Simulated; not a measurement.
# Ti2Cu2MgCNi3, a composed functional +U: a self-consistent calculation at fixed positions

Program: an electronic-structure code (development build), plane waves with its own PAW datasets. The cell is a stack of two films. It was generated, and needn't be a real material.

## Input

Lengths are in Å, energies in eV and positions fractional. Keys for the starting density, mixing and convergence are left out.

```yaml
crystal:
  lattice:
    - [3.964078, 0.036272, -0.05072]
    - [-0.031297, -3.406498, -0.032291]
    - [-0.106263, 0.078407, 8.157572]
  atoms:
    - { symbol: Ti, position: [0.243832, 0.951425, 0.121072] }
    - { symbol: Ti, position: [0.692649, 0.955508, 0.357625] }
    - { symbol: Cu, position: [0.730593, 0.454297, 0.114645] }
    - { symbol: Cu, position: [0.180022, 0.460819, 0.359728] }
    - { symbol: Mg, position: [0.23352, 0.35819, 0.877832] }
    - { symbol: C, position: [0.737759, 0.843524, 0.637204] }
    - { symbol: Ni, position: [0.732502, 0.865532, 0.884312] }
    - { symbol: Ni, position: [0.745711, 0.343698, 0.640064] }
    - { symbol: Ni, position: [0.252405, 0.850498, 0.637987] }
kpoints:
  mp_grid: { grid: [5, 5, 3], shift: [0.0, 0.5, 0.0] }
magnetization:
  spin_polarized: false
scf:
  occupations: { method: cold, width: 0.0881 }
  lower_state_search: "off"
hamiltonian:
  pseudopotentials: { kind: paw }
  xc:
    exchange: { pbe: { weight: 1.0, kappa: 0.522, mu: 0.1046 } }
    correlation: pbe
  hubbard:
    projectors: all-electron-ortho-atomic
    sites:
      - { species: Cu, l: d, u_eff: 3.59 }
      - { species: Ni, l: d, u_eff: 5.95 }
      - { species: Ti, l: d, u_eff: 3.49 }
basis:
  ecutwfc: 420
```

## Result

- Free energy: -37577.3452 eV per cell, -4175.2606 eV per atom (its zero depends on the PAW datasets)
- Energy extrapolated to zero smearing: -37577.3464 eV per cell
- Valence electrons: 130
- k-points at the start of the run: 38
- Spin: not polarised

Electrons near each atom are the smooth valence density's integral over a sphere (radii in Å: Ti 1.40, Cu 1.40, Mg 1.40, C 1.06, Ni 1.38). The spheres may overlap, only waves up to 11 Å⁻¹ are summed, and the values aren't ionic charges.

| Atom | Electrons |
|---|---|
| Ti 1 | 11.08 |
| Ti 2 | 10.98 |
| Cu 3 | 18.94 |
| Cu 4 | 18.76 |
| Mg 5 | 9.39 |
| C 6 | 4.27 |
| Ni 7 | 17.97 |
| Ni 8 | 18.93 |
| Ni 9 | 18.05 |

Eigenvalues of the Hubbard occupation matrices (for one spin):

- Ti 1 3d: 0.18 0.20 0.26 0.28 0.60
- Ti 2 3d: 0.16 0.23 0.27 0.33 0.41
- Cu 3 3d: 0.96 0.97 0.97 0.98 0.98
- Cu 4 3d: 0.96 0.97 0.97 0.98 0.99
- Ni 7 3d: 0.87 0.89 0.91 0.94 0.95
- Ni 8 3d: 0.80 0.86 0.87 0.95 0.97
- Ni 9 3d: 0.82 0.87 0.92 0.95 0.96

Long-wave Fourier components of the smooth valence density, as its integral over the cell times exp(-iG·r), in electrons:

| h k l | d, Å | Re | Im |
|---|---|---|---|
| 0 0 1 | 8.154 | -1.71 | 4.95 |
| 0 0 2 | 4.077 | -6.26 | -10.3 |
| 1 0 0 | 3.963 | 0.45 | 10.9 |
| 1 0 -1 | 3.601 | 3.25 | 16.9 |
| 1 0 1 | 3.528 | -10.7 | 10.9 |
| 0 1 0 | 3.406 | -7.57 | 3.28 |
| 0 1 -1 | 3.164 | 8.13 | -12.3 |
| 0 1 1 | 3.121 | -5.01 | 16.3 |
| 1 0 -2 | 2.879 | -9.98 | -1.76 |
| 1 0 2 | 2.805 | 8.41 | 8.31 |
| 0 0 3 | 2.718 | 18.3 | 3.84 |
| 0 1 -2 | 2.639 | 3.95 | -1.73 |
| 1 -1 0 | 2.607 | -13.0 | 0.75 |
| 0 1 2 | 2.589 | -2.72 | 3.45 |

This state isn't known to be the ground state.
